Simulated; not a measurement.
# Ag3TeS, PBE: a self-consistent calculation at fixed positions

Program: an electronic-structure code (development build), plane waves with its own PAW datasets. The cell is a known structure type with other elements put in, at an estimated volume. It was generated, and needn't be a real material.

## Input

Lengths are in Å, energies in eV and positions fractional. Keys for the starting density, mixing and convergence are left out.

```yaml
crystal:
  lattice:
    - [4.705086, 0.0, 0.0]
    - [0.0, 4.705086, 0.0]
    - [0.0, 0.0, 4.705086]
  atoms:
    - { symbol: Ag, position: [0.515, 0.399, 0.016] }
    - { symbol: Ag, position: [0.016, 0.515, 0.399] }
    - { symbol: Ag, position: [0.399, 0.016, 0.515] }
    - { symbol: Te, position: [0.0, 0.0, 0.0] }
    - { symbol: S, position: [0.536, 0.536, 0.536] }
kpoints:
  mp_grid: { grid: [4, 4, 4], shift: [0.5, 0.5, 0.5] }
magnetization:
  spin_polarized: false
scf:
  occupations: { method: fermi_dirac, width: 0.0138 }
  lower_state_search: "off"
hamiltonian:
  pseudopotentials: { kind: paw }
  xc: pbe
basis:
  ecutwfc: 420
```

## Result

- Free energy: -30652.9877 eV per cell, -6130.5975 eV per atom (its zero depends on the PAW datasets)
- Energy extrapolated to zero smearing: -30652.9850 eV per cell
- Valence electrons: 79
- k-points at the start of the run: 12
- Spin: not polarised

Electrons near each atom are the smooth valence density's integral over a sphere (radii in Å: Ag 1.40, Te 1.40, S 1.32). The spheres may overlap, only waves up to 11 Å⁻¹ are summed, and the values aren't ionic charges.

| Atom | Electrons |
|---|---|
| Ag 1 | 18.12 |
| Ag 2 | 18.12 |
| Ag 3 | 18.12 |
| Te 4 | 14.05 |
| S 5 | 5.62 |

Long-wave Fourier components of the smooth valence density, as its integral over the cell times exp(-iG·r), in electrons:

| h k l | d, Å | Re | Im |
|---|---|---|---|
| 0 0 1 | 4.705 | -4.36 | -8.53 |
| 0 1 0 | 4.705 | -4.36 | -8.53 |
| 1 0 0 | 4.705 | -4.36 | -8.53 |
| 0 1 1 | 3.327 | -0.37 | 1.33 |
| 0 1 -1 | 3.327 | -0.22 | -18.0 |
| 1 0 1 | 3.327 | -0.37 | 1.33 |
| 1 0 -1 | 3.327 | -0.22 | 18.0 |
| 1 1 0 | 3.327 | -0.37 | 1.33 |
| 1 -1 0 | 3.327 | -0.22 | -18.0 |
| 1 1 1 | 2.716 | 38.5 | 16.3 |
| 1 1 -1 | 2.716 | 33.1 | 5.73 |
| 1 -1 1 | 2.716 | 33.1 | 5.73 |
| 1 -1 -1 | 2.716 | 33.1 | -5.73 |
| 0 0 2 | 2.353 | 31.7 | 5.15 |

This state isn't known to be the ground state.
